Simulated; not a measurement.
# Tl4O6C2, PBE with spin-orbit coupling: a self-consistent calculation at fixed positions

Program: an electronic-structure code (development build), plane waves with its own PAW datasets. The cell matches entry 2017545 of the Crystallography Open Database, at 0.985 times its volume per atom.

## Input

Lengths are in Å, energies in eV and positions fractional. Keys for the starting density, mixing and convergence are left out.

```yaml
crystal:
  lattice:
    - [0.0, 5.124517, 0.0]
    - [5.980262, -2.562259, 0.0]
    - [-2.176298, 2.562259, -6.068742]
  atoms:
    - { symbol: Tl, position: [0.065, 0.824, 0.694] }
    - { symbol: Tl, position: [0.935, 0.176, 0.306] }
    - { symbol: Tl, position: [0.365, 0.4708, 0.7408] }
    - { symbol: Tl, position: [0.635, 0.5292, 0.2592] }
    - { symbol: O, position: [0.38, 0.198, 0.998] }
    - { symbol: O, position: [0.18, 0.802, 0.002] }
    - { symbol: O, position: [0.62, 0.802, 0.002] }
    - { symbol: O, position: [0.82, 0.198, 0.998] }
    - { symbol: O, position: [0.66, 0.0, 0.68] }
    - { symbol: O, position: [0.34, 0.0, 0.32] }
    - { symbol: C, position: [0.62, 0.135, 0.895] }
    - { symbol: C, position: [0.38, 0.865, 0.105] }
kpoints:
  mp_grid: { grid: [4, 3, 3], shift: [0.5, 0.0, 0.5] }
magnetization:
  noncollinear: true
  spin_orbit: true
scf:
  occupations: { method: gaussian, width: 0.0328 }
hamiltonian:
  pseudopotentials: { kind: paw_fr }
  xc: pbe
basis:
  ecutwfc: 420
```

## Result

- Free energy: -49821.6143 eV per cell, -4151.8012 eV per atom (its zero depends on the PAW datasets)
- Energy extrapolated to zero smearing: -49821.6143 eV per cell
- Valence electrons: 96
- k-points at the start of the run: 18
- Spin: spinor wavefunctions, with every site's spin moment under 0.01 μB

Electrons near each atom are the smooth valence density's integral over a sphere (radii in Å: Tl 1.40, O 0.95, C 1.06). The spheres may overlap, only waves up to 11 Å⁻¹ are summed, and the values aren't ionic charges.

| Atom | Electrons |
|---|---|
| Tl 1 | 11.19 |
| Tl 2 | 11.19 |
| Tl 3 | 11.24 |
| Tl 4 | 11.24 |
| O 5 | 5.94 |
| O 6 | 5.94 |
| O 7 | 5.94 |
| O 8 | 5.94 |
| O 9 | 5.81 |
| O 10 | 5.81 |
| C 11 | 5.70 |
| C 12 | 5.70 |

Long-wave Fourier components of the smooth valence density, as its integral over the cell times exp(-iG·r), in electrons:

| h k l | d, Å | Re | Im |
|---|---|---|---|
| 0 0 1 | 6.069 | 14.0 | 0.00 |
| 0 1 0 | 5.629 | 11.4 | 0.00 |
| 0 1 -1 | 5.067 | 13.7 | 0.00 |
| 1 0 0 | 4.573 | -8.23 | 0.00 |
| 1 -1 1 | 4.573 | -8.23 | 0.00 |
| 1 0 1 | 4.163 | 1.20 | 0.00 |
| 1 -1 0 | 4.163 | 1.20 | 0.00 |
| 0 1 1 | 3.570 | -5.21 | 0.00 |
| 1 -1 2 | 3.293 | -15.4 | 0.00 |
| 1 0 -1 | 3.293 | -15.4 | 0.00 |
| 0 1 -2 | 3.152 | -1.79 | 0.00 |
| 1 -2 1 | 3.146 | 14.7 | 0.00 |
| 1 1 0 | 3.146 | 14.7 | 0.00 |
| 0 0 2 | 3.034 | -11.1 | 0.00 |

This state isn't known to be the ground state.
